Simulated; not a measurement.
# Ge4La4, a composed functional: a self-consistent calculation at fixed positions

Program: an electronic-structure code (development build), plane waves with its own PAW datasets. The cell is strained, with displaced atoms. It was generated, and needn't be a real material.

## Input

Lengths are in Å, energies in eV and positions fractional. Keys for the starting density, mixing and convergence are left out.

```yaml
crystal:
  lattice:
    - [4.573258, 0.099216, 0.063923]
    - [2.136836, -6.920147, 0.063292]
    - [-0.094574, 0.030703, -6.701517]
  atoms:
    - { symbol: Ge, position: [0.429412, 0.19996, 0.444286] }
    - { symbol: Ge, position: [0.599969, 0.794315, 0.939529] }
    - { symbol: Ge, position: [0.643954, 0.758247, 0.555549] }
    - { symbol: Ge, position: [0.450168, 0.211689, 0.047206] }
    - { symbol: La, position: [0.030353, 0.909054, 0.283791] }
    - { symbol: La, position: [0.955703, 0.076645, 0.777153] }
    - { symbol: La, position: [0.230662, 0.544328, 0.753235] }
    - { symbol: La, position: [0.807237, 0.444136, 0.24471] }
kpoints:
  mp_grid: { grid: [3, 2, 2], shift: [0, 0, 0] }
magnetization:
  spin_polarized: false
scf:
  occupations: { method: gaussian, width: 0.1112 }
hamiltonian:
  pseudopotentials: { kind: paw }
  xc: { preset: r2scan0, exx: 0.102 }
basis:
  ecutwfc: 500
```

## Result

The hybrid ran on the mesh above. Its free energy and density were then corrected to a 4×3×3 mesh, by adding the change that an r2SCAN run showed between the two meshes.

- Free energy: -42275.4589 eV per cell, -5284.4324 eV per atom (its zero depends on the PAW datasets)
- Valence electrons: 100
- k-points at the start of the run: 8
- Spin: not polarised

Electrons near each atom are the smooth valence density's integral over a sphere (radii in Å: Ge 1.40, La 1.40). The spheres may overlap, only waves up to 11 Å⁻¹ are summed, and the values aren't ionic charges.

| Atom | Electrons |
|---|---|
| Ge 1 | 12.97 |
| Ge 2 | 13.01 |
| Ge 3 | 13.06 |
| Ge 4 | 13.04 |
| La 5 | 8.22 |
| La 6 | 8.24 |
| La 7 | 8.25 |
| La 8 | 8.23 |

Long-wave Fourier components of the smooth valence density, as its integral over the cell times exp(-iG·r), in electrons:

| h k l | d, Å | Re | Im |
|---|---|---|---|
| 0 1 0 | 6.965 | 9.76 | 0.56 |
| 0 0 1 | 6.699 | 0.16 | 1.08 |
| 0 1 -1 | 4.853 | 14.3 | -1.91 |
| 0 1 1 | 4.804 | -11.9 | -2.87 |
| 1 0 0 | 4.398 | -22.3 | 7.63 |
| 1 1 0 | 4.286 | -19.2 | 5.46 |
| 1 0 -1 | 3.718 | -2.90 | 0.12 |
| 1 1 -1 | 3.660 | -0.45 | 1.15 |
| 1 0 1 | 3.636 | -2.56 | -0.86 |
| 1 1 1 | 3.563 | 4.20 | -0.36 |
| 0 2 0 | 3.482 | -24.5 | -3.42 |
| 0 0 2 | 3.350 | 14.1 | 4.82 |
| 1 -1 0 | 3.329 | 15.4 | -3.25 |
| 1 2 0 | 3.188 | 23.7 | -0.83 |

This state isn't known to be the ground state.
